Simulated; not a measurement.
# B2Fe5NiGe, r2SCAN: a self-consistent calculation at fixed positions

Program: an electronic-structure code (development build), plane waves with its own PAW datasets. The cell is a stack of two films. It was generated, and needn't be a real material.

## Input

Lengths are in Å, energies in eV and positions fractional. Keys for the starting density, mixing and convergence are left out.

```yaml
crystal:
  lattice:
    - [3.931389, -0.04937, -0.027686]
    - [-1.894401, -3.410701, 0.029308]
    - [-0.051197, -0.033292, 7.416206]
  atoms:
    - { symbol: B, position: [0.232962, 0.25547, 0.147762] }
    - { symbol: B, position: [0.700044, 0.76997, 0.164138] }
    - { symbol: Fe, position: [0.196527, 0.800949, 0.093932] }
    - { symbol: Fe, position: [0.043021, 0.955122, 0.42475] }
    - { symbol: Fe, position: [0.690064, 0.334683, 0.237897] }
    - { symbol: Fe, position: [0.356119, 0.635961, 0.414211] }
    - { symbol: Ni, position: [0.161624, 0.270341, 0.658865] }
    - { symbol: Ge, position: [0.866022, 0.556068, 0.75264] }
    - { symbol: Fe, position: [0.611021, 0.007831, 0.834754] }
kpoints:
  mp_grid: { grid: [5, 5, 3], shift: [0.0, 0.0, 0.0] }
magnetization:
  spin_polarized: false
scf:
  occupations: { method: gaussian, width: 0.0617 }
  lower_state_search: "off"
hamiltonian:
  pseudopotentials: { kind: paw }
  xc: r2scan
basis:
  ecutwfc: 500
```

## Result

- Free energy: -32881.1890 eV per cell, -3653.4654 eV per atom (its zero depends on the PAW datasets)
- Energy extrapolated to zero smearing: -32881.1745 eV per cell
- Valence electrons: 118
- k-points at the start of the run: 38
- Spin: not polarised

Electrons near each atom are the smooth valence density's integral over a sphere (radii in Å: B 1.15, Fe 1.40, Ni 1.38, Ge 1.40). The spheres may overlap, only waves up to 11 Å⁻¹ are summed, and the values aren't ionic charges.

| Atom | Electrons |
|---|---|
| B 1 | 3.50 |
| B 2 | 3.45 |
| Fe 3 | 16.85 |
| Fe 4 | 16.50 |
| Fe 5 | 16.96 |
| Fe 6 | 16.31 |
| Ni 7 | 18.46 |
| Ge 8 | 13.86 |
| Fe 9 | 16.13 |

Long-wave Fourier components of the smooth valence density, as its integral over the cell times exp(-iG·r), in electrons:

| h k l | d, Å | Re | Im |
|---|---|---|---|
| 0 0 1 | 7.415 | -11.1 | -2.00 |
| 0 0 2 | 3.708 | -18.7 | 2.41 |
| 1 0 0 | 3.461 | 8.50 | -9.79 |
| 0 1 0 | 3.434 | 2.19 | 2.28 |
| 1 -1 0 | 3.362 | -8.40 | -3.87 |
| 1 0 -1 | 3.145 | -4.15 | 6.47 |
| 0 1 1 | 3.127 | 17.0 | 7.03 |
| 1 0 1 | 3.127 | -15.0 | 18.5 |
| 0 1 -1 | 3.105 | -4.92 | 3.14 |
| 1 -1 -1 | 3.082 | -10.4 | -15.9 |
| 1 -1 1 | 3.043 | -37.7 | -7.94 |
| 1 0 -2 | 2.540 | 17.2 | -11.5 |
| 0 1 2 | 2.531 | 0.43 | 29.7 |
| 1 0 2 | 2.520 | -10.6 | -36.5 |

This state isn't known to be the ground state.
